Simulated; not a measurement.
# Be2HgSe4, r2SCAN: a self-consistent calculation at fixed positions

Program: an electronic-structure code (development build), plane waves with its own PAW datasets. The cell is a known structure type with other elements put in, at an estimated volume, with no exact symmetry. It was generated, and needn't be a real material.

## Input

Lengths are in Å, energies in eV and positions fractional. Keys for the starting density, mixing and convergence are left out.

```yaml
crystal:
  lattice:
    - [-0.01693818, 5.54302372, -0.03672305]
    - [5.51416997, -0.01693818, 0.06256442]
    - [2.69013297, 2.7973701, -5.26595231]
  atoms:
    - { symbol: Be, position: [0.465236, 0.505557, 0.978877] }
    - { symbol: Hg, position: [0.028732, 0.082471, 0.959502] }
    - { symbol: Be, position: [0.746055, 0.25813, 0.499883] }
    - { symbol: Se, position: [0.409067, 0.420522, 0.752236] }
    - { symbol: Se, position: [0.556558, 0.144362, 0.279863] }
    - { symbol: Se, position: [0.891244, 0.852012, 0.691457] }
    - { symbol: Se, position: [0.138623, 0.628277, 0.262179] }
kpoints:
  mp_grid: { grid: [4, 4, 4], shift: [0.5, 0.5, 0.0] }
magnetization:
  spin_polarized: false
scf:
  occupations: { method: methfessel_paxton, width: 0.0966 }
  lower_state_search: "off"
hamiltonian:
  pseudopotentials: { kind: paw }
  xc: r2scan
basis:
  ecutwfc: 500
```

## Result

- Free energy: -35927.5958 eV per cell, -5132.5137 eV per atom (its zero depends on the PAW datasets)
- Energy extrapolated to zero smearing: -35927.5965 eV per cell
- Valence electrons: 88
- k-points at the start of the run: 32
- Spin: not polarised

Electrons near each atom are the smooth valence density's integral over a sphere (radii in Å: Be 1.31, Hg 1.40, Se 1.40). The spheres may overlap, only waves up to 11 Å⁻¹ are summed, and the values aren't ionic charges.

| Atom | Electrons |
|---|---|
| Be 1 | 2.37 |
| Hg 2 | 18.68 |
| Be 3 | 1.63 |
| Se 4 | 15.45 |
| Se 5 | 14.93 |
| Se 6 | 14.86 |
| Se 7 | 14.94 |

Long-wave Fourier components of the smooth valence density, as its integral over the cell times exp(-iG·r), in electrons:

| h k l | d, Å | Re | Im |
|---|---|---|---|
| 0 0 1 | 5.277 | 7.88 | 3.73 |
| 1 0 1 | 4.934 | 6.70 | -1.42 |
| 0 1 0 | 4.932 | 8.16 | -5.73 |
| 1 0 0 | 4.881 | 10.0 | -6.52 |
| 0 1 1 | 4.842 | 6.37 | -9.21 |
| 1 -1 0 | 3.920 | 15.5 | -2.80 |
| 1 1 1 | 3.897 | 15.7 | -5.63 |
| 1 -1 1 | 3.186 | 7.51 | 51.7 |
| 1 1 0 | 3.145 | 13.8 | 34.6 |
| 1 1 2 | 3.125 | 12.2 | -41.6 |
| 1 -1 -1 | 3.110 | 16.1 | -38.4 |
| 0 1 -1 | 2.996 | 8.74 | -7.83 |
| 1 0 2 | 2.988 | 21.4 | 1.09 |
| 1 0 -1 | 2.953 | 13.9 | -9.98 |

This state isn't known to be the ground state.
